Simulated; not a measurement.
# KBrO3, PBE: a self-consistent calculation at fixed positions

Program: an electronic-structure code (development build), plane waves with its own PAW datasets. The cell is disordered. It was generated, and needn't be a real material.

## Input

Lengths are in Å, energies in eV and positions fractional. Keys for the starting density, mixing and convergence are left out.

```yaml
crystal:
  lattice:
    - [5.244252, -0.081403, 0.777419]
    - [-0.337612, 3.83324, -0.236165]
    - [0.413254, 0.35263, 4.449337]
  atoms:
    - { symbol: K, position: [0.734329, 0.791834, 0.323358] }
    - { symbol: Br, position: [0.198871, 0.31854, 0.427042] }
    - { symbol: O, position: [0.34636, 0.855974, 0.933589] }
    - { symbol: O, position: [0.841773, 0.285169, 0.825616] }
    - { symbol: O, position: [0.497779, 0.424241, 0.895256] }
kpoints:
  mp_grid: { grid: [4, 5, 4], shift: [0.5, 0.5, 0.5] }
magnetization:
  spin_polarized: false
scf:
  occupations: { method: fermi_dirac }
  lower_state_search: "off"
hamiltonian:
  pseudopotentials: { kind: paw }
  xc: pbe
basis:
  ecutwfc: 420
```

## Result

- Free energy: -6013.9411 eV per cell, -1202.7882 eV per atom (its zero depends on the PAW datasets)
- Energy extrapolated to zero smearing: -6013.8591 eV per cell
- Valence electrons: 34
- k-points at the start of the run: 40
- Spin: not polarised

Electrons near each atom are the smooth valence density's integral over a sphere (radii in Å: K 1.40, Br 1.40, O 0.95). The spheres may overlap, only waves up to 11 Å⁻¹ are summed, and the values aren't ionic charges.

| Atom | Electrons |
|---|---|
| K 1 | 7.84 |
| Br 2 | 5.81 |
| O 3 | 5.20 |
| O 4 | 5.27 |
| O 5 | 5.19 |

Long-wave Fourier components of the smooth valence density, as the integral over the cell of the density times exp(-iG·r), in electrons:

| h k l | d, Å | Re | Im |
|---|---|---|---|
| 1 0 0 | 5.118 | -4.52 | 2.21 |
| 0 0 1 | 4.353 | 4.20 | 1.99 |
| 0 1 0 | 3.829 | -2.38 | -0.78 |
| 1 0 1 | 3.791 | -4.19 | -2.93 |
| 1 -1 0 | 3.253 | 2.52 | 3.40 |
| 1 0 -1 | 2.984 | -6.50 | 0.08 |
| 0 1 1 | 2.929 | 6.15 | -3.01 |
| 1 1 0 | 2.908 | 0.47 | -4.00 |
| 0 1 -1 | 2.824 | -7.13 | 2.19 |
| 1 -1 1 | 2.770 | -3.97 | -10.7 |
| 1 1 1 | 2.624 | 12.1 | 5.95 |
| 2 0 0 | 2.559 | -4.86 | 5.18 |
| 2 0 1 | 2.479 | -1.62 | 10.6 |
| 1 -1 -1 | 2.467 | -7.14 | 3.97 |

This state isn't known to be the ground state.
